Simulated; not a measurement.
# Al2HgSe4, PBE: a self-consistent calculation at fixed positions

Program: an electronic-structure code (development build), plane waves with its own PAW datasets. The cell matches entry 1537368 of the Crystallography Open Database, at 1.014 times its volume per atom.

## Input

Lengths are in Å, energies in eV and positions fractional. Keys for the starting density, mixing and convergence are left out.

```yaml
crystal:
  lattice:
    - [0.0, 5.734996, 0.0]
    - [5.734996, 0.0, 0.0]
    - [2.867498, 2.867498, -5.395397]
  atoms:
    - { symbol: Al, position: [0.75, 0.25, 0.5] }
    - { symbol: Hg, position: [0.0, 0.0, 0.0] }
    - { symbol: Se, position: [0.403, 0.413, 0.724] }
    - { symbol: Se, position: [0.587, 0.127, 0.276] }
    - { symbol: Se, position: [0.873, 0.863, 0.724] }
    - { symbol: Se, position: [0.137, 0.597, 0.276] }
    - { symbol: Al, position: [0.5, 0.5, 0.0] }
kpoints:
  mp_grid: { grid: [4, 4, 4], shift: [0.0, 0.0, 0.5] }
magnetization:
  spin_polarized: false
scf:
  occupations: { method: fermi_dirac }
  lower_state_search: "off"
hamiltonian:
  pseudopotentials: { kind: paw }
  xc: pbe
basis:
  ecutwfc: 420
```

## Result

- Free energy: -36769.5536 eV per cell, -5252.7934 eV per atom (its zero depends on the PAW datasets)
- Energy extrapolated to zero smearing: -36769.5536 eV per cell
- Valence electrons: 90
- k-points at the start of the run: 12
- Spin: not polarised

Electrons near each atom are the smooth valence density's integral over a sphere (radii in Å: Al 1.40, Hg 1.40, Se 1.40). The spheres may overlap, only waves up to 11 Å⁻¹ are summed, and the values aren't ionic charges.

| Atom | Electrons |
|---|---|
| Al 1 | 2.26 |
| Hg 2 | 18.61 |
| Se 3 | 15.16 |
| Se 4 | 15.16 |
| Se 5 | 15.16 |
| Se 6 | 15.16 |
| Al 7 | 2.31 |

Long-wave Fourier components of the smooth valence density, as its integral over the cell times exp(-iG·r), in electrons:

| h k l | d, Å | Re | Im |
|---|---|---|---|
| 0 0 1 | 5.395 | 7.86 | 0.00 |
| 0 1 0 | 5.064 | 10.6 | -0.24 |
| 0 1 1 | 5.064 | 10.6 | 0.24 |
| 1 0 0 | 5.064 | 10.6 | 0.24 |
| 1 0 1 | 5.064 | 10.6 | -0.24 |
| 1 1 1 | 4.055 | 15.8 | 0.00 |
| 1 -1 0 | 4.055 | 15.8 | 0.00 |
| 1 1 0 | 3.242 | 14.4 | 44.4 |
| 1 1 2 | 3.242 | 14.4 | -44.4 |
| 1 -1 1 | 3.242 | 14.4 | 44.4 |
| 1 -1 -1 | 3.242 | 14.4 | -44.4 |
| 0 1 2 | 3.047 | 16.9 | -1.06 |
| 0 1 -1 | 3.047 | 16.9 | 1.06 |
| 1 0 2 | 3.047 | 16.9 | 1.06 |

This state isn't known to be the ground state.
